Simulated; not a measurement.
# SmSe2Cs, a composed functional: a self-consistent calculation at fixed positions

Program: an electronic-structure code (development build), plane waves with its own PAW datasets. The cell is a known structure type with other elements put in, then strained and with its atoms displaced. It was generated, and needn't be a real material.

## Input

Lengths are in Å, energies in eV and positions fractional. Keys for the starting density, mixing and convergence are left out.

```yaml
crystal:
  lattice:
    - [2.19694, 3.791138, -0.138224]
    - [-2.198208, 3.79187, -0.122683]
    - [-0.028186, -2.804967, 7.943908]
  atoms:
    - { symbol: Sm, position: [0.459813, 0.512983, 0.496714] }
    - { symbol: Se, position: [0.260992, 0.198633, 0.706532] }
    - { symbol: Se, position: [0.790821, 0.757219, 0.300635] }
    - { symbol: Cs, position: [0.007331, 0.973826, 0.992155] }
kpoints:
  mp_grid: { grid: [5, 5, 3], shift: [0.5, 0.0, 0.5] }
magnetization:
  spin_polarized: false
scf:
  occupations: { method: fermi_dirac }
  lower_state_search: standard
hamiltonian:
  pseudopotentials: { kind: paw }
  xc: { exchange: r2scan, correlation: pbe }
basis:
  ecutwfc: 500
```

## Result

- Free energy: -24900.3575 eV per cell, -6225.0894 eV per atom (its zero depends on the PAW datasets)
- Energy extrapolated to zero smearing: -24900.2547 eV per cell
- Valence electrons: 57
- k-points at the start of the run: 38
- Spin: not polarised

Electrons near each atom are the smooth valence density's integral over a sphere (radii in Å: Sm 1.40, Se 1.40, Cs 1.40). The spheres may overlap, only waves up to 11 Å⁻¹ are summed, and the values aren't ionic charges.

| Atom | Electrons |
|---|---|
| Sm 1 | 13.57 |
| Se 2 | 15.15 |
| Se 3 | 15.17 |
| Cs 4 | 6.73 |

Long-wave Fourier components of the smooth valence density, as its integral over the cell times exp(-iG·r), in electrons:

| h k l | d, Å | Re | Im |
|---|---|---|---|
| 0 0 1 | 7.843 | -15.6 | 0.28 |
| 0 0 2 | 3.921 | -5.95 | 1.83 |
| 1 1 -1 | 3.778 | -5.44 | -1.26 |
| 0 1 0 | 3.736 | -1.45 | 2.19 |
| 1 0 0 | 3.727 | -3.31 | -3.17 |
| 1 0 -1 | 3.660 | -9.86 | 5.35 |
| 0 1 -1 | 3.648 | -9.91 | -4.50 |
| 1 1 0 | 3.532 | -9.55 | 2.72 |
| 1 1 -2 | 3.288 | 35.0 | 1.75 |
| 0 1 1 | 3.152 | 32.2 | 2.48 |
| 1 0 1 | 3.133 | 32.4 | -1.45 |
| 1 0 -2 | 3.018 | 4.92 | -3.52 |
| 0 1 -2 | 3.000 | 2.95 | 2.88 |
| 1 1 1 | 2.854 | 6.06 | -1.67 |

This state isn't known to be the ground state.
